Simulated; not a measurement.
# Co2O2, r2SCAN: a self-consistent calculation at fixed positions

Program: an electronic-structure code (development build), plane waves with its own PAW datasets. The cell is a known structure type with other elements put in, at an estimated volume. It was generated, and needn't be a real material.

## Input

Lengths are in Å, energies in eV and positions fractional. Keys for the starting density, mixing and convergence are left out.

```yaml
crystal:
  lattice:
    - [4.32910566, 2.16455283, 2.16455283]
    - [2.16455283, 4.32910566, 2.16455283]
    - [2.16455283, 2.16455283, 4.32910566]
  atoms:
    - { symbol: Co, position: [0.0, 0.0, 0.0], spin: 3.0 }
    - { symbol: Co, position: [0.5, 0.5, 0.5], spin: -3.0 }
    - { symbol: O, position: [0.25, 0.25, 0.25] }
    - { symbol: O, position: [0.75, 0.75, 0.75] }
kpoints:
  mp_grid: { grid: [7, 7, 7], shift: [0.5, 0.5, 0.5] }
magnetization:
  spin_polarized: true
scf:
  occupations: { method: fermi_dirac, width: 0.0953 }
hamiltonian:
  pseudopotentials: { kind: paw }
  xc: r2scan
basis:
  ecutwfc: 500
```

## Result

- Free energy: -11399.2629 eV per cell, -2849.8157 eV per atom (its zero depends on the PAW datasets)
- Energy extrapolated to zero smearing: -11399.2623 eV per cell
- Valence electrons: 46
- k-points at the start of the run: 44
- Spin: collinear
- Total spin moment of the cell: about 0.0 μB

Electrons near each atom are the smooth valence density's integral over a sphere (radii in Å: Co 1.39, O 0.95). The spheres may overlap, only waves up to 11 Å⁻¹ are summed, and the values aren't ionic charges. The spin moments are the program's own, from other spheres that don't overlap.

| Atom | Electrons | Spin moment, μB |
|---|---|---|
| Co 1 | 16.31 | 2.54 |
| Co 2 | 16.31 | -2.54 |
| O 3 | 5.76 | 0.00 |
| O 4 | 5.76 | 0.00 |

Long-wave Fourier components of the smooth valence density, as its integral over the cell times exp(-iG·r), in electrons:

| h k l | d, Å | Re | Im |
|---|---|---|---|
| 0 1 1 | 2.499 | 14.7 | 0.00 |
| 1 0 1 | 2.499 | 14.7 | 0.00 |
| 1 1 0 | 2.499 | 14.7 | 0.00 |
| 2 2 2 | 2.499 | 14.8 | 0.00 |
| 1 1 2 | 2.165 | 27.2 | 0.00 |
| 1 2 1 | 2.165 | 27.2 | 0.00 |
| 2 1 1 | 2.165 | 27.2 | 0.00 |
| 0 1 -1 | 1.531 | 18.3 | 0.00 |
| 1 0 -1 | 1.531 | 18.3 | 0.00 |
| 1 -1 0 | 1.531 | 18.3 | 0.00 |
| 2 3 3 | 1.531 | 18.6 | 0.00 |
| 3 2 3 | 1.531 | 18.6 | 0.00 |
| 3 3 2 | 1.531 | 18.6 | 0.00 |
| 0 2 0 | 1.305 | 9.15 | 0.00 |

This state isn't known to be the ground state.
